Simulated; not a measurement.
# Hg2Mo4O8, r2SCAN: a self-consistent calculation at fixed positions

Program: an electronic-structure code (development build), plane waves with its own PAW datasets. The cell is a known structure type with other elements put in, at an estimated volume. It was generated, and needn't be a real material.

## Input

Lengths are in Å, energies in eV and positions fractional. Keys for the starting density, mixing and convergence are left out.

```yaml
crystal:
  lattice:
    - [0.0, 4.47953127, 4.47953127]
    - [4.47953127, 0.0, 4.47953127]
    - [4.47953127, 4.47953127, 0.0]
  atoms:
    - { symbol: Hg, position: [0.375, 0.375, 0.375] }
    - { symbol: Hg, position: [0.625, 0.625, 0.625] }
    - { symbol: Mo, position: [0.0, 0.0, 0.0] }
    - { symbol: Mo, position: [0.5, 0.0, 0.0] }
    - { symbol: Mo, position: [0.0, 0.0, 0.5] }
    - { symbol: Mo, position: [0.0, 0.5, 0.0] }
    - { symbol: O, position: [0.22968, 0.22968, 0.22968] }
    - { symbol: O, position: [0.18904, 0.77032, 0.77032] }
    - { symbol: O, position: [0.22968, 0.22968, 0.81096] }
    - { symbol: O, position: [0.77032, 0.18904, 0.77032] }
    - { symbol: O, position: [0.81096, 0.22968, 0.22968] }
    - { symbol: O, position: [0.77032, 0.77032, 0.77032] }
    - { symbol: O, position: [0.22968, 0.81096, 0.22968] }
    - { symbol: O, position: [0.77032, 0.77032, 0.18904] }
kpoints:
  mp_grid: { grid: [4, 4, 4], shift: [0.0, 0.0, 0.0] }
magnetization:
  spin_polarized: false
scf:
  occupations: { method: fermi_dirac }
  lower_state_search: "off"
hamiltonian:
  pseudopotentials: { kind: paw }
  xc: r2scan
basis:
  ecutwfc: 500
```

## Result

- Free energy: -52068.7186 eV per cell, -3719.1942 eV per atom (its zero depends on the PAW datasets)
- Energy extrapolated to zero smearing: -52068.4606 eV per cell
- Valence electrons: 144
- k-points at the start of the run: 8
- Spin: not polarised

Electrons near each atom are the smooth valence density's integral over a sphere (radii in Å: Hg 1.40, Mo 1.40, O 0.95). The spheres may overlap, only waves up to 11 Å⁻¹ are summed, and the values aren't ionic charges.

| Atom | Electrons |
|---|---|
| Hg 1 | 18.62 |
| Hg 2 | 18.62 |
| Mo 3 | 12.96 |
| Mo 4 | 12.96 |
| Mo 5 | 12.96 |
| Mo 6 | 12.96 |
| O 7 | 5.78 |
| O 8 | 5.78 |
| O 9 | 5.78 |
| O 10 | 5.78 |
| O 11 | 5.78 |
| O 12 | 5.78 |
| O 13 | 5.78 |
| O 14 | 5.78 |

Long-wave Fourier components of the smooth valence density, as its integral over the cell times exp(-iG·r), in electrons:

| h k l | d, Å | Re | Im |
|---|---|---|---|
| 0 0 1 | 5.173 | 6.59 | 0.00 |
| 0 1 0 | 5.173 | 6.59 | 0.00 |
| 1 0 0 | 5.173 | 6.59 | 0.00 |
| 1 1 1 | 5.173 | -6.59 | 0.00 |
| 0 1 -1 | 3.167 | 28.5 | 0.00 |
| 1 0 -1 | 3.167 | 28.5 | 0.00 |
| 1 1 2 | 3.167 | -28.5 | 0.00 |
| 1 2 1 | 3.167 | -28.5 | 0.00 |
| 1 -1 0 | 3.167 | 28.5 | 0.00 |
| 2 1 1 | 3.167 | -28.5 | 0.00 |
| 0 1 2 | 2.701 | 27.4 | 0.00 |
| 0 2 1 | 2.701 | 27.4 | 0.00 |
| 1 0 2 | 2.701 | 27.4 | 0.00 |
| 1 1 -1 | 2.701 | -27.4 | 0.00 |

This state isn't known to be the ground state.
